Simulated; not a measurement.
# Fe3Cu3Te3, a composed functional: a self-consistent calculation at fixed positions

Program: an electronic-structure code (development build), plane waves with its own PAW datasets. The cell is a known structure type with other elements put in, at an estimated volume. It was generated, and needn't be a real material.

## Input

Lengths are in Å, energies in eV and positions fractional. Keys for the starting density, mixing and convergence are left out.

```yaml
crystal:
  lattice:
    - [6.87285111, 0.0, 0.0]
    - [-3.43642555, 5.9520646, 0.0]
    - [0.0, 0.0, 3.81221418]
  atoms:
    - { symbol: Fe, position: [0.594, 0.0, 0.5] }
    - { symbol: Fe, position: [0.406, 0.406, 0.5] }
    - { symbol: Fe, position: [0.0, 0.594, 0.5] }
    - { symbol: Cu, position: [0.257, 0.0, 0.0] }
    - { symbol: Cu, position: [0.743, 0.743, 0.0] }
    - { symbol: Cu, position: [0.0, 0.257, 0.0] }
    - { symbol: Te, position: [0.0, 0.0, 0.5] }
    - { symbol: Te, position: [0.3333, 0.6667, 0.0] }
    - { symbol: Te, position: [0.6667, 0.3333, 0.0] }
kpoints:
  mp_grid: { grid: [3, 3, 5], shift: [0.0, 0.0, 0.0] }
magnetization:
  spin_polarized: false
scf:
  occupations: { method: fermi_dirac }
  lower_state_search: "off"
hamiltonian:
  pseudopotentials: { kind: paw }
  xc: { exchange: { slater: 0.28, rpw86: 0.72 }, correlation: lyp }
basis:
  ecutwfc: 420
```

## Result

- Free energy: -54129.5058 eV per cell, -6014.3895 eV per atom (its zero depends on the PAW datasets)
- Energy extrapolated to zero smearing: -54129.2400 eV per cell
- Valence electrons: 153
- k-points at the start of the run: 12
- Spin: not polarised

Electrons near each atom are the smooth valence density's integral over a sphere (radii in Å: Fe 1.40, Cu 1.40, Te 1.40). The spheres may overlap, only waves up to 11 Å⁻¹ are summed, and the values aren't ionic charges.

| Atom | Electrons |
|---|---|
| Fe 1 | 15.38 |
| Fe 2 | 15.38 |
| Fe 3 | 15.38 |
| Cu 4 | 18.63 |
| Cu 5 | 18.63 |
| Cu 6 | 18.63 |
| Te 7 | 14.41 |
| Te 8 | 14.25 |
| Te 9 | 14.25 |

Long-wave Fourier components of the smooth valence density, as its integral over the cell times exp(-iG·r), in electrons:

| h k l | d, Å | Re | Im |
|---|---|---|---|
| 1 0 0 | 5.952 | 6.41 | 0.00 |
| 0 1 0 | 5.952 | 6.41 | 0.00 |
| 1 -1 0 | 5.952 | 6.40 | 0.00 |
| 0 0 1 | 3.812 | 20.4 | 0.00 |
| 1 1 0 | 3.436 | -1.21 | -7.01 |
| 2 -1 0 | 3.436 | -1.21 | 7.01 |
| 1 -2 0 | 3.436 | -1.21 | -7.01 |
| 1 0 1 | 3.210 | 1.74 | 0.00 |
| 1 0 -1 | 3.210 | 1.74 | 0.00 |
| 0 1 1 | 3.210 | 1.74 | 0.00 |
| 0 1 -1 | 3.210 | 1.74 | 0.00 |
| 1 -1 1 | 3.210 | 1.73 | 0.00 |
| 1 -1 -1 | 3.210 | 1.73 | 0.00 |
| 2 0 0 | 2.976 | 5.67 | 0.00 |

This state isn't known to be the ground state.
